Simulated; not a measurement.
# W2CaH4, a composed functional: a self-consistent calculation at fixed positions

Program: an electronic-structure code (development build), plane waves with its own PAW datasets. The cell is a known structure type with other elements put in, at an estimated volume. It was generated, and needn't be a real material.

## Input

Lengths are in Å, energies in eV and positions fractional. Keys for the starting density, mixing and convergence are left out.

```yaml
crystal:
  lattice:
    - [0.0, 3.76087062, 0.0]
    - [3.76087062, 0.0, 0.0]
    - [1.88043531, 1.88043531, -6.20122277]
  atoms:
    - { symbol: W, position: [0.35, 0.35, 0.3] }
    - { symbol: W, position: [0.65, 0.65, 0.7] }
    - { symbol: Ca, position: [0.0, 0.0, 0.0] }
    - { symbol: H, position: [0.15, 0.15, 0.7] }
    - { symbol: H, position: [0.85, 0.85, 0.3] }
    - { symbol: H, position: [0.0, 0.5, 0.0] }
    - { symbol: H, position: [0.5, 0.0, 0.0] }
kpoints:
  mp_grid: { grid: [5, 5, 3], shift: [0.0, 0.0, 0.5] }
magnetization:
  spin_polarized: false
scf:
  occupations: { method: cold, width: 0.025 }
  lower_state_search: "off"
hamiltonian:
  pseudopotentials: { kind: paw }
  xc:
    exchange: { pbe: { weight: 1.0, kappa: 1.053, mu: 0.1989 } }
    correlation: pbe
basis:
  ecutwfc: 420
```

## Result

- Free energy: -22585.5621 eV per cell, -3226.5089 eV per atom (its zero depends on the PAW datasets)
- Energy extrapolated to zero smearing: -22585.5621 eV per cell
- Valence electrons: 42
- k-points at the start of the run: 24
- Spin: not polarised

Electrons near each atom are the smooth valence density's integral over a sphere (radii in Å: W 1.40, Ca 1.40, H 0.66). The spheres may overlap, only waves up to 11 Å⁻¹ are summed, and the values aren't ionic charges.

| Atom | Electrons |
|---|---|
| W 1 | 11.73 |
| W 2 | 11.73 |
| Ca 3 | 9.15 |
| H 4 | 0.56 |
| H 5 | 0.56 |
| H 6 | 0.63 |
| H 7 | 0.63 |

Long-wave Fourier components of the smooth valence density, as its integral over the cell times exp(-iG·r), in electrons:

| h k l | d, Å | Re | Im |
|---|---|---|---|
| 0 0 1 | 6.201 | 2.51 | 0.00 |
| 0 1 0 | 3.599 | -2.72 | 0.00 |
| 0 1 1 | 3.599 | -2.72 | 0.00 |
| 1 0 0 | 3.599 | -2.72 | 0.00 |
| 1 0 1 | 3.599 | -2.72 | 0.00 |
| 0 0 2 | 3.101 | -5.86 | 0.00 |
| 0 1 2 | 2.782 | 16.6 | 0.00 |
| 0 1 -1 | 2.782 | 16.6 | 0.00 |
| 1 0 2 | 2.782 | 16.6 | 0.00 |
| 1 0 -1 | 2.782 | 16.6 | 0.00 |
| 1 1 1 | 2.659 | 17.3 | 0.00 |
| 1 -1 0 | 2.659 | 17.3 | 0.00 |
| 1 1 0 | 2.444 | -0.16 | 0.00 |
| 1 1 2 | 2.444 | -0.16 | 0.00 |

This state isn't known to be the ground state.
